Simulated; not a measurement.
# GaMn3CPd3Sn, r2SCAN +U: a self-consistent calculation at fixed positions

Program: an electronic-structure code (development build), plane waves with its own PAW datasets. The cell is a stack of two films. It was generated, and needn't be a real material.

## Input

Lengths are in Å, energies in eV and positions fractional. Keys for the starting density, mixing and convergence are left out.

```yaml
crystal:
  lattice:
    - [3.919209, -0.001274, -0.076611]
    - [0.001274, -3.92795, 0.013887]
    - [-0.159979, -0.028999, 8.129024]
  atoms:
    - { symbol: Ga, position: [0.922006, 0.609606, 0.354564] }
    - { symbol: Mn, position: [0.3517, 0.610033, 0.134402], spin: 4.5 }
    - { symbol: Mn, position: [0.913259, 0.088084, 0.120553], spin: 4.5 }
    - { symbol: Mn, position: [0.363619, 0.116614, 0.342384], spin: 4.5 }
    - { symbol: C, position: [0.409083, 0.072793, 0.120052] }
    - { symbol: Pd, position: [0.942577, 0.721375, 0.612117], spin: 1.0 }
    - { symbol: Pd, position: [0.411273, 0.257702, 0.613269], spin: 1.0 }
    - { symbol: Pd, position: [0.95263, 0.210233, 0.844903], spin: 1.0 }
    - { symbol: Sn, position: [0.34938, 0.755039, 0.855981] }
kpoints:
  mp_grid: { grid: [5, 5, 3], shift: [0.5, 0.0, 0.0] }
magnetization:
  spin_polarized: true
scf:
  occupations: { method: fermi_dirac }
hamiltonian:
  pseudopotentials: { kind: paw }
  xc: r2scan
  hubbard:
    projectors: all-electron-ortho-atomic
    sites: [{ species: Mn, l: d, u: 3.21, j: 0.78 }]
basis:
  ecutwfc: 500
```

## Result

- Free energy: -42742.9197 eV per cell, -4749.2133 eV per atom (its zero depends on the PAW datasets)
- Energy extrapolated to zero smearing: -42742.8692 eV per cell
- Valence electrons: 130
- k-points at the start of the run: 38
- Spin: collinear
- Total spin moment of the cell: about 3.6 μB

Electrons near each atom are the smooth valence density's integral over a sphere (radii in Å: Ga 1.40, Mn 1.40, C 1.06, Pd 1.40, Sn 1.40). The spheres may overlap, only waves up to 11 Å⁻¹ are summed, and the values aren't ionic charges. The spin moments are the program's own, from other spheres that don't overlap.

| Atom | Electrons | Spin moment, μB |
|---|---|---|
| Ga 1 | 12.60 | -0.01 |
| Mn 2 | 15.23 | 2.90 |
| Mn 3 | 15.10 | 3.27 |
| Mn 4 | 15.00 | -3.04 |
| C 5 | 4.31 | -0.10 |
| Pd 6 | 17.70 | 0.02 |
| Pd 7 | 17.57 | -0.03 |
| Pd 8 | 17.75 | 0.11 |
| Sn 9 | 12.73 | -0.01 |

Long-wave Fourier components of the smooth valence density, as its integral over the cell times exp(-iG·r), in electrons:

| h k l | d, Å | Re | Im |
|---|---|---|---|
| 0 0 1 | 8.124 | -1.14 | 1.67 |
| 0 0 2 | 4.062 | -11.2 | -10.9 |
| 0 1 0 | 3.928 | 5.09 | -5.10 |
| 1 0 0 | 3.917 | 10.5 | -15.6 |
| 1 0 -1 | 3.584 | 5.38 | -7.99 |
| 0 1 1 | 3.546 | 9.90 | -3.26 |
| 0 1 -1 | 3.526 | 4.80 | 0.41 |
| 1 0 1 | 3.475 | -0.76 | 4.26 |
| 1 0 -2 | 2.877 | -0.87 | -2.27 |
| 0 1 2 | 2.834 | 1.85 | 5.07 |
| 0 1 -2 | 2.814 | -4.41 | -0.18 |
| 1 1 0 | 2.775 | -0.28 | 7.43 |
| 1 -1 0 | 2.772 | 1.08 | -5.69 |
| 1 0 2 | 2.766 | -0.86 | 8.57 |

A later search on this cell and these settings reached a state 7.1 meV per atom lower, so the state above isn't the ground state.
